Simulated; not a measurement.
# Cr4Si2O8, PBE +U: a self-consistent calculation at fixed positions

Program: an electronic-structure code (development build), plane waves with its own PAW datasets. The cell matches entry 9006640 of the Crystallography Open Database, at 1.028 times its volume per atom.

## Input

Lengths are in Å, energies in eV and positions fractional. Keys for the starting density, mixing and convergence are left out.

```yaml
crystal:
  lattice:
    - [0.0, 5.63364986, 4.83621677]
    - [2.87633976, 0.0, 4.83621677]
    - [2.87633976, 5.63364986, 0.0]
  atoms:
    - { symbol: Cr, position: [0.48166, 0.48166, 0.76834], spin: 3.0 }
    - { symbol: Cr, position: [0.76834, 0.76834, 0.48166], spin: 3.0 }
    - { symbol: Cr, position: [0.51834, 0.51834, 0.23166], spin: 3.0 }
    - { symbol: Cr, position: [0.23166, 0.23166, 0.51834], spin: 3.0 }
    - { symbol: Si, position: [0.125, 0.125, 0.125] }
    - { symbol: Si, position: [0.875, 0.875, 0.875] }
    - { symbol: O, position: [0.32268, 0.13702, 0.7757] }
    - { symbol: O, position: [0.13702, 0.32268, 0.2646] }
    - { symbol: O, position: [0.2646, 0.7757, 0.13702] }
    - { symbol: O, position: [0.7757, 0.2646, 0.32268] }
    - { symbol: O, position: [0.67732, 0.86298, 0.2243] }
    - { symbol: O, position: [0.86298, 0.67732, 0.7354] }
    - { symbol: O, position: [0.7354, 0.2243, 0.86298] }
    - { symbol: O, position: [0.2243, 0.7354, 0.67732] }
kpoints:
  mp_grid: { grid: [4, 4, 4], shift: [0.5, 0.0, 0.5] }
magnetization:
  spin_polarized: true
scf:
  occupations: { method: fermi_dirac }
hamiltonian:
  pseudopotentials: { kind: paw }
  xc: pbe
  hubbard:
    projectors: all-electron-ortho-atomic
    sites: [{ species: Cr, l: d, u_eff: 4.27 }]
basis:
  ecutwfc: 420
```

## Result

- Free energy: -19323.5544 eV per cell, -1380.2539 eV per atom (its zero depends on the PAW datasets)
- Energy extrapolated to zero smearing: -19323.5544 eV per cell
- Valence electrons: 112
- k-points at the start of the run: 32 (the crystal's symmetry wasn't imposed)
- Spin: collinear
- Total spin moment of the cell: about 0.0 μB

Electrons near each atom are the smooth valence density's integral over a sphere (radii in Å: Cr 1.40, Si 1.40, O 0.95). The spheres may overlap, only waves up to 11 Å⁻¹ are summed, and the values aren't ionic charges. The spin moments are the program's own, from other spheres that don't overlap.

| Atom | Electrons | Spin moment, μB |
|---|---|---|
| Cr 1 | 13.28 | -3.06 |
| Cr 2 | 13.28 | 3.06 |
| Cr 3 | 13.28 | 3.06 |
| Cr 4 | 13.28 | -3.06 |
| Si 5 | 7.04 | 0.00 |
| Si 6 | 7.04 | 0.00 |
| O 7 | 5.86 | -0.01 |
| O 8 | 5.86 | -0.01 |
| O 9 | 5.86 | 0.01 |
| O 10 | 5.86 | 0.01 |
| O 11 | 5.86 | 0.01 |
| O 12 | 5.86 | 0.01 |
| O 13 | 5.86 | -0.01 |
| O 14 | 5.86 | -0.01 |

Long-wave Fourier components of the smooth valence density, as its integral over the cell times exp(-iG·r), in electrons:

| h k l | d, Å | Re | Im |
|---|---|---|---|
| 0 0 1 | 4.528 | -14.1 | 0.00 |
| 0 1 0 | 4.528 | -14.1 | 0.00 |
| 1 0 0 | 4.528 | -14.1 | 0.00 |
| 1 1 1 | 4.528 | 14.1 | 0.00 |
| 0 1 -1 | 3.670 | -0.59 | 0.00 |
| 2 1 1 | 3.670 | 0.59 | 0.00 |
| 1 0 2 | 2.991 | 0.15 | 0.00 |
| 1 -1 1 | 2.991 | -0.15 | 0.00 |
| 2 0 1 | 2.991 | 0.15 | 0.00 |
| 2 1 2 | 2.991 | 0.15 | 0.00 |
| 2 0 2 | 2.817 | -26.2 | 0.00 |
| 1 1 -1 | 2.729 | 28.0 | 0.00 |
| 1 2 0 | 2.729 | -28.0 | 0.00 |
| 2 1 0 | 2.729 | -28.0 | 0.00 |

This state isn't known to be the ground state.
